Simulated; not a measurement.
# O6Ba2Co, PBE: a self-consistent calculation at fixed positions

Program: an electronic-structure code (development build), plane waves with its own PAW datasets. The cell is a crystal's, with a point defect. It was generated, and needn't be a real material.

## Input

Lengths are in Å, energies in eV and positions fractional. Keys for the starting density, mixing and convergence are left out.

```yaml
crystal:
  lattice:
    - [0.027231, 4.170586, 4.162817]
    - [4.166259, 0.055483, 4.134565]
    - [4.212845, 4.18892, 0.008897]
  atoms:
    - { symbol: O, position: [0.73553, 0.261601, 0.261736] }
    - { symbol: O, position: [0.262511, 0.758869, 0.249972] }
    - { symbol: O, position: [0.277129, 0.756725, 0.721544] }
    - { symbol: O, position: [0.727176, 0.272078, 0.749461] }
    - { symbol: O, position: [0.256921, 0.276972, 0.734535] }
    - { symbol: O, position: [0.730242, 0.711899, 0.285932] }
    - { symbol: Ba, position: [0.257429, 0.26932, 0.229772] }
    - { symbol: Ba, position: [0.75908, 0.737239, 0.758652] }
    - { symbol: Co, position: [0.005157, 0.997982, 0.991513] }
kpoints:
  mp_grid: { grid: [4, 4, 4], shift: [0.0, 0.5, 0.0] }
magnetization:
  spin_polarized: false
scf:
  occupations: { method: fermi_dirac }
  lower_state_search: "off"
hamiltonian:
  pseudopotentials: { kind: paw }
  xc: pbe
total_charge: 1
basis:
  ecutwfc: 420
```

## Result

- Free energy: -20427.8047 eV per cell, -2269.7561 eV per atom (its zero depends on the PAW datasets)
- Energy extrapolated to zero smearing: -20427.5266 eV per cell
- Valence electrons: 72
- k-points at the start of the run: 32
- Spin: not polarised

Electrons near each atom are the smooth valence density's integral over a sphere (radii in Å: O 0.95, Ba 1.40, Co 1.39). The spheres may overlap, only waves up to 11 Å⁻¹ are summed, and the values aren't ionic charges.

| Atom | Electrons |
|---|---|
| O 1 | 5.26 |
| O 2 | 5.28 |
| O 3 | 5.28 |
| O 4 | 5.28 |
| O 5 | 5.26 |
| O 6 | 5.23 |
| Ba 7 | 7.28 |
| Ba 8 | 7.28 |
| Co 9 | 16.11 |

Long-wave Fourier components of the smooth valence density, as its integral over the cell times exp(-iG·r), in electrons:

| h k l | d, Å | Re | Im |
|---|---|---|---|
| 1 1 1 | 4.836 | 12.5 | 0.50 |
| 0 0 1 | 4.822 | 12.7 | 0.87 |
| 1 0 0 | 4.794 | 11.2 | -0.51 |
| 0 1 0 | 4.750 | 10.6 | 0.17 |
| 0 1 1 | 4.175 | 13.4 | -0.47 |
| 1 0 1 | 4.151 | 13.5 | 0.00 |
| 1 1 0 | 4.144 | 13.8 | -1.88 |
| 1 1 2 | 2.970 | 10.4 | 1.08 |
| 1 0 -1 | 2.948 | 10.8 | -1.47 |
| 2 1 1 | 2.946 | 10.5 | -1.46 |
| 1 2 1 | 2.934 | 10.6 | -0.66 |
| 0 1 -1 | 2.920 | 10.6 | -1.74 |
| 1 -1 0 | 2.918 | 10.3 | -1.96 |
| 0 1 2 | 2.528 | 12.2 | 1.48 |

This state isn't known to be the ground state.
